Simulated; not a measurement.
# Be2H, HSE06: a self-consistent calculation at fixed positions

Program: an electronic-structure code (development build), plane waves with its own PAW datasets. The cell is a known structure type with other elements put in, at an estimated volume. It was generated, and needn't be a real material.

## Input

Lengths are in Å, energies in eV and positions fractional. Keys for the starting density, mixing and convergence are left out.

```yaml
crystal:
  lattice:
    - [0.0, 2.131094, 2.131094]
    - [2.131094, 0.0, 2.131094]
    - [2.131094, 2.131094, 0.0]
  atoms:
    - { symbol: Be, position: [0.25, 0.25, 0.25] }
    - { symbol: Be, position: [0.75, 0.75, 0.75] }
    - { symbol: H, position: [0.0, 0.0, 0.0] }
kpoints:
  mp_grid: { grid: [4, 4, 4], shift: [0, 0, 0] }
magnetization:
  spin_polarized: false
scf:
  occupations: { method: fermi_dirac, width: 0.0537 }
hamiltonian:
  pseudopotentials: { kind: paw }
  xc: hse06
basis:
  ecutwfc: 420
```

## Result

The hybrid ran on the mesh above. Its free energy and density were then corrected to a 7×7×7 mesh, by adding the change that a PBE run showed between the two meshes.

- Free energy: -198.5455 eV per cell, -66.1818 eV per atom (its zero depends on the PAW datasets)
- Valence electrons: 5
- k-points at the start of the run: 8
- Spin: not polarised

Electrons near each atom are the smooth valence density's integral over a sphere (radii in Å: Be 1.31, H 0.66). The spheres may overlap, only waves up to 11 Å⁻¹ are summed, and the values aren't ionic charges.

| Atom | Electrons |
|---|---|
| Be 1 | 2.33 |
| Be 2 | 2.33 |
| H 3 | 0.64 |

Long-wave Fourier components of the smooth valence density, as its integral over the cell times exp(-iG·r), in electrons:

| h k l | d, Å | Re | Im |
|---|---|---|---|
| 0 0 1 | 2.461 | 0.48 | 0.00 |
| 0 1 0 | 2.461 | 0.48 | 0.00 |
| 1 0 0 | 2.461 | 0.48 | 0.00 |
| 1 1 1 | 2.461 | 0.48 | 0.00 |
| 0 1 1 | 2.131 | 0.23 | 0.00 |
| 1 0 1 | 2.131 | 0.23 | 0.00 |
| 1 1 0 | 2.131 | 0.23 | 0.00 |
| 1 2 1 | 1.507 | 0.07 | 0.00 |
| 2 1 1 | 1.507 | 0.07 | 0.00 |
| 0 1 -1 | 1.507 | 0.07 | 0.00 |
| 1 0 -1 | 1.507 | 0.07 | 0.00 |
| 1 1 2 | 1.507 | 0.07 | 0.00 |
| 1 -1 0 | 1.507 | 0.07 | 0.00 |
| 0 1 2 | 1.285 | 0.12 | 0.00 |

This state isn't known to be the ground state.
